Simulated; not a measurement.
# K2LiAlF6, PBE: a self-consistent calculation at fixed positions

Program: an electronic-structure code (development build), plane waves with its own PAW datasets. The cell is strained, with displaced atoms. It was generated, and needn't be a real material.

## Input

Lengths are in Å, energies in eV and positions fractional. Keys for the starting density, mixing and convergence are left out.

```yaml
crystal:
  lattice:
    - [0.001931, 3.96778, 3.975182]
    - [3.964129, 0.003593, 3.97352]
    - [3.965072, 3.967062, 0.002649]
  atoms:
    - { symbol: K, position: [0.25428, 0.241548, 0.255172] }
    - { symbol: K, position: [0.746848, 0.751262, 0.75048] }
    - { symbol: Li, position: [0.494126, 0.489184, 0.510099] }
    - { symbol: Al, position: [0.007932, 0.003665, 0.004497] }
    - { symbol: F, position: [0.753177, 0.243911, 0.229766] }
    - { symbol: F, position: [0.230552, 0.75448, 0.245888] }
    - { symbol: F, position: [0.236046, 0.758026, 0.762008] }
    - { symbol: F, position: [0.776317, 0.222989, 0.766111] }
    - { symbol: F, position: [0.226545, 0.245409, 0.769885] }
    - { symbol: F, position: [0.766564, 0.773282, 0.238987] }
kpoints:
  mp_grid: { grid: [4, 4, 4], shift: [0.5, 0.5, 0.0] }
magnetization:
  spin_polarized: false
scf:
  occupations: { method: fermi_dirac }
  lower_state_search: "off"
hamiltonian:
  pseudopotentials: { kind: paw }
  xc: pbe
basis:
  ecutwfc: 420
```

## Result

- Free energy: -8683.1385 eV per cell, -868.3138 eV per atom (its zero depends on the PAW datasets)
- Energy extrapolated to zero smearing: -8683.1385 eV per cell
- Valence electrons: 66
- k-points at the start of the run: 32
- Spin: not polarised

Electrons near each atom are the smooth valence density's integral over a sphere (radii in Å: K 1.40, Li 1.40, Al 1.40, F 0.96). The spheres may overlap, only waves up to 11 Å⁻¹ are summed, and the values aren't ionic charges.

| Atom | Electrons |
|---|---|
| K 1 | 7.87 |
| K 2 | 7.87 |
| Li 3 | 3.05 |
| Al 4 | 3.92 |
| F 5 | 6.76 |
| F 6 | 6.76 |
| F 7 | 6.74 |
| F 8 | 6.75 |
| F 9 | 6.76 |
| F 10 | 6.75 |

Long-wave Fourier components of the smooth valence density, as its integral over the cell times exp(-iG·r), in electrons:

| h k l | d, Å | Re | Im |
|---|---|---|---|
| 1 1 1 | 4.584 | 3.16 | -0.17 |
| 1 0 0 | 4.581 | 2.84 | -0.08 |
| 0 0 1 | 4.580 | 2.17 | 0.08 |
| 0 1 0 | 4.579 | 2.37 | -0.12 |
| 1 1 0 | 3.973 | 3.17 | 1.32 |
| 1 0 1 | 3.966 | 3.18 | 1.52 |
| 0 1 1 | 3.964 | 2.98 | -1.01 |
| 2 1 1 | 2.808 | 1.49 | 1.57 |
| 1 2 1 | 2.806 | 1.24 | 2.05 |
| 1 0 -1 | 2.806 | 1.24 | -0.10 |
| 0 1 -1 | 2.805 | 1.21 | -0.54 |
| 1 1 2 | 2.804 | 1.22 | -1.78 |
| 1 -1 0 | 2.802 | 1.24 | 1.09 |
| 2 2 1 | 2.396 | -2.40 | 0.21 |

This state isn't known to be the ground state.
